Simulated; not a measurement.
# Zn2P2Pr, PBE: a self-consistent calculation at fixed positions

Program: an electronic-structure code (development build), plane waves with its own PAW datasets. The cell is a known structure type with other elements put in, then strained and with its atoms displaced. It was generated, and needn't be a real material.

## Input

Lengths are in Å, energies in eV and positions fractional. Keys for the starting density, mixing and convergence are left out.

```yaml
crystal:
  lattice:
    - [2.037441, 3.385096, -0.03255]
    - [-2.030387, 3.381023, -0.077855]
    - [0.076698, -0.107911, 6.704787]
  atoms:
    - { symbol: Zn, position: [0.309493, 0.406209, 0.641589] }
    - { symbol: Zn, position: [0.67113, 0.630971, 0.3372] }
    - { symbol: P, position: [0.353782, 0.268086, 0.246661] }
    - { symbol: P, position: [0.665289, 0.635838, 0.742749] }
    - { symbol: Pr, position: [0.033859, 0.955813, 0.021217] }
kpoints:
  mp_grid: { grid: [5, 5, 3], shift: [0.0, 0.0, 0.5] }
magnetization:
  spin_polarized: false
scf:
  occupations: { method: fermi_dirac }
  lower_state_search: "off"
hamiltonian:
  pseudopotentials: { kind: paw }
  xc: pbe
basis:
  ecutwfc: 420
```

## Result

- Free energy: -15086.1444 eV per cell, -3017.2289 eV per atom (its zero depends on the PAW datasets)
- Energy extrapolated to zero smearing: -15085.9443 eV per cell
- Valence electrons: 47
- k-points at the start of the run: 38
- Spin: not polarised

Electrons near each atom are the smooth valence density's integral over a sphere (radii in Å: Zn 1.40, P 1.39, Pr 1.40). The spheres may overlap, only waves up to 11 Å⁻¹ are summed, and the values aren't ionic charges.

| Atom | Electrons |
|---|---|
| Zn 1 | 11.54 |
| Zn 2 | 11.48 |
| P 3 | 4.88 |
| P 4 | 4.82 |
| Pr 5 | 10.63 |

Long-wave Fourier components of the smooth valence density, as its integral over the cell times exp(-iG·r), in electrons:

| h k l | d, Å | Re | Im |
|---|---|---|---|
| 0 0 1 | 6.701 | -2.10 | -2.27 |
| 1 0 0 | 3.489 | -3.68 | -1.73 |
| 0 1 0 | 3.481 | -9.00 | 2.89 |
| 1 1 0 | 3.382 | -0.60 | 0.05 |
| 0 0 2 | 3.350 | -4.18 | -2.88 |
| 0 1 -1 | 3.136 | 7.44 | 3.67 |
| 1 0 1 | 3.098 | 19.0 | 0.20 |
| 1 0 -1 | 3.091 | 0.49 | -0.71 |
| 1 1 -1 | 3.059 | 18.4 | -1.52 |
| 0 1 1 | 3.045 | 18.8 | -1.15 |
| 1 1 1 | 2.980 | -2.26 | 0.34 |
| 0 1 -2 | 2.459 | 16.7 | -0.94 |
| 1 0 2 | 2.420 | -5.73 | -3.81 |
| 1 1 -2 | 2.420 | -7.09 | 3.74 |

This state isn't known to be the ground state.
